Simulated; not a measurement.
# Y2Pd4Sn2, a composed functional: a self-consistent calculation at fixed positions

Program: an electronic-structure code (development build), plane waves with its own PAW datasets. The cell is strained, with displaced atoms. It was generated, and needn't be a real material.

## Input

Lengths are in Å, energies in eV and positions fractional. Keys for the starting density, mixing and convergence are left out.

```yaml
crystal:
  lattice:
    - [-3.380273, 6.706736, 3.443732]
    - [3.359863, 0.018309, 3.386705]
    - [3.341275, 3.315421, 0.036897]
  atoms:
    - { symbol: "Y", position: [0.243913, 0.746822, 0.510773] }
    - { symbol: "Y", position: [0.729544, 0.261349, 0.489238] }
    - { symbol: Pd, position: [0.111299, 0.349389, 0.265354] }
    - { symbol: Pd, position: [0.62816, 0.88471, 0.243764] }
    - { symbol: Pd, position: [0.376583, 0.132767, 0.74937] }
    - { symbol: Pd, position: [0.870585, 0.611498, 0.770294] }
    - { symbol: Sn, position: [0.007412, 0.012136, 0.008166] }
    - { symbol: Sn, position: [0.492407, 0.485921, 0.010451] }
kpoints:
  mp_grid: { grid: [3, 5, 5], shift: [0.0, 0.5, 0.5] }
magnetization:
  spin_polarized: false
scf:
  occupations: { method: fermi_dirac, width: 0.0134 }
  lower_state_search: "off"
hamiltonian:
  pseudopotentials: { kind: paw }
  xc:
    exchange: { pbe: { weight: 1.0, kappa: 0.857, mu: 0.2213 } }
    correlation: pbesol
basis:
  ecutwfc: 420
```

## Result

- Free energy: -47730.1135 eV per cell, -5966.2642 eV per atom (its zero depends on the PAW datasets)
- Energy extrapolated to zero smearing: -47730.1123 eV per cell
- Valence electrons: 122
- k-points at the start of the run: 38
- Spin: not polarised

Electrons near each atom are the smooth valence density's integral over a sphere (radii in Å: Y 1.40, Pd 1.40, Sn 1.40). The spheres may overlap, only waves up to 11 Å⁻¹ are summed, and the values aren't ionic charges.

| Atom | Electrons |
|---|---|
| Y 1 | 9.00 |
| Y 2 | 9.04 |
| Pd 3 | 17.39 |
| Pd 4 | 17.38 |
| Pd 5 | 17.42 |
| Pd 6 | 17.34 |
| Sn 7 | 12.35 |
| Sn 8 | 12.36 |

Long-wave Fourier components of the smooth valence density, as the integral over the cell of the density times exp(-iG·r), in electrons:

| h k l | d, Å | Re | Im |
|---|---|---|---|
| 1 0 0 | 7.816 | -0.10 | 0.48 |
| 0 1 0 | 4.054 | 0.37 | -5.12 |
| 0 1 1 | 4.047 | -1.22 | -2.41 |
| 1 0 1 | 3.993 | 2.21 | 0.49 |
| 2 0 0 | 3.908 | 7.67 | -2.05 |
| 1 1 1 | 3.892 | 3.58 | -1.95 |
| 1 -1 0 | 3.864 | 6.51 | -1.60 |
| 0 0 1 | 3.835 | 7.07 | -1.19 |
| 1 1 0 | 3.382 | -20.7 | -1.96 |
| 1 -1 -1 | 3.356 | -21.1 | 0.62 |
| 2 0 1 | 3.329 | -21.3 | 1.10 |
| 2 1 1 | 3.105 | -0.99 | 0.29 |
| 2 -1 0 | 3.074 | 1.03 | -0.52 |
| 1 0 -1 | 3.072 | -1.02 | 2.51 |

This state isn't known to be the ground state.
